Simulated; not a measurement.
# Ag2Se4In2, PBE: a self-consistent calculation at fixed positions

Program: an electronic-structure code (development build), plane waves with its own PAW datasets. The cell is a known structure type with other elements put in, then strained and with its atoms displaced. It was generated, and needn't be a real material.

## Input

Lengths are in Å, energies in eV and positions fractional. Keys for the starting density, mixing and convergence are left out.

```yaml
crystal:
  lattice:
    - [-0.027909, 5.927594, 0.117442]
    - [5.782229, -0.027909, 0.040915]
    - [2.83786, 2.837035, -5.717102]
  atoms:
    - { symbol: Ag, position: [0.991475, 0.013569, 0.98608] }
    - { symbol: Ag, position: [0.74071, 0.259142, 0.505342] }
    - { symbol: Se, position: [0.406232, 0.330505, 0.763812] }
    - { symbol: Se, position: [0.628761, 0.142699, 0.201932] }
    - { symbol: Se, position: [0.883312, 0.88976, 0.725616] }
    - { symbol: Se, position: [0.132637, 0.623698, 0.243245] }
    - { symbol: In, position: [0.519953, 0.49982, 0.994203] }
    - { symbol: In, position: [0.23766, 0.738027, 0.527817] }
kpoints:
  mp_grid: { grid: [4, 4, 3], shift: [0.5, 0.5, 0.0] }
magnetization:
  spin_polarized: false
scf:
  occupations: { method: fermi_dirac }
  lower_state_search: "off"
hamiltonian:
  pseudopotentials: { kind: paw }
  xc: pbe
basis:
  ecutwfc: 420
```

## Result

- Free energy: -48254.2715 eV per cell, -6031.7839 eV per atom (its zero depends on the PAW datasets)
- Energy extrapolated to zero smearing: -48254.2704 eV per cell
- Valence electrons: 128
- k-points at the start of the run: 24
- Spin: not polarised

Electrons near each atom are the smooth valence density's integral over a sphere (radii in Å: Ag 1.40, Se 1.40, In 1.40). The spheres may overlap, only waves up to 11 Å⁻¹ are summed, and the values aren't ionic charges.

| Atom | Electrons |
|---|---|
| Ag 1 | 18.25 |
| Ag 2 | 18.31 |
| Se 3 | 15.31 |
| Se 4 | 15.33 |
| Se 5 | 15.30 |
| Se 6 | 15.12 |
| In 7 | 11.77 |
| In 8 | 11.50 |

Long-wave Fourier components of the smooth valence density, as the integral over the cell of the density times exp(-iG·r), in electrons:

| h k l | d, Å | Re | Im |
|---|---|---|---|
| 0 0 1 | 5.793 | 4.03 | 4.67 |
| 1 0 0 | 5.361 | 4.38 | 9.50 |
| 0 1 0 | 5.203 | 6.86 | -11.8 |
| 1 0 1 | 5.192 | 0.02 | -3.77 |
| 0 1 1 | 5.144 | 9.04 | 5.78 |
| 1 -1 0 | 4.158 | -1.48 | -6.66 |
| 1 1 1 | 4.117 | -0.19 | 2.82 |
| 1 1 0 | 3.417 | 46.8 | 46.7 |
| 1 -1 -1 | 3.406 | 34.2 | -43.0 |
| 1 -1 1 | 3.350 | 42.7 | 45.8 |
| 1 1 2 | 3.298 | 49.3 | -45.7 |
| 1 0 -1 | 3.295 | 2.34 | -3.16 |
| 0 1 -1 | 3.232 | 5.23 | -5.18 |
| 0 1 2 | 3.191 | 4.63 | -9.58 |

This state isn't known to be the ground state.
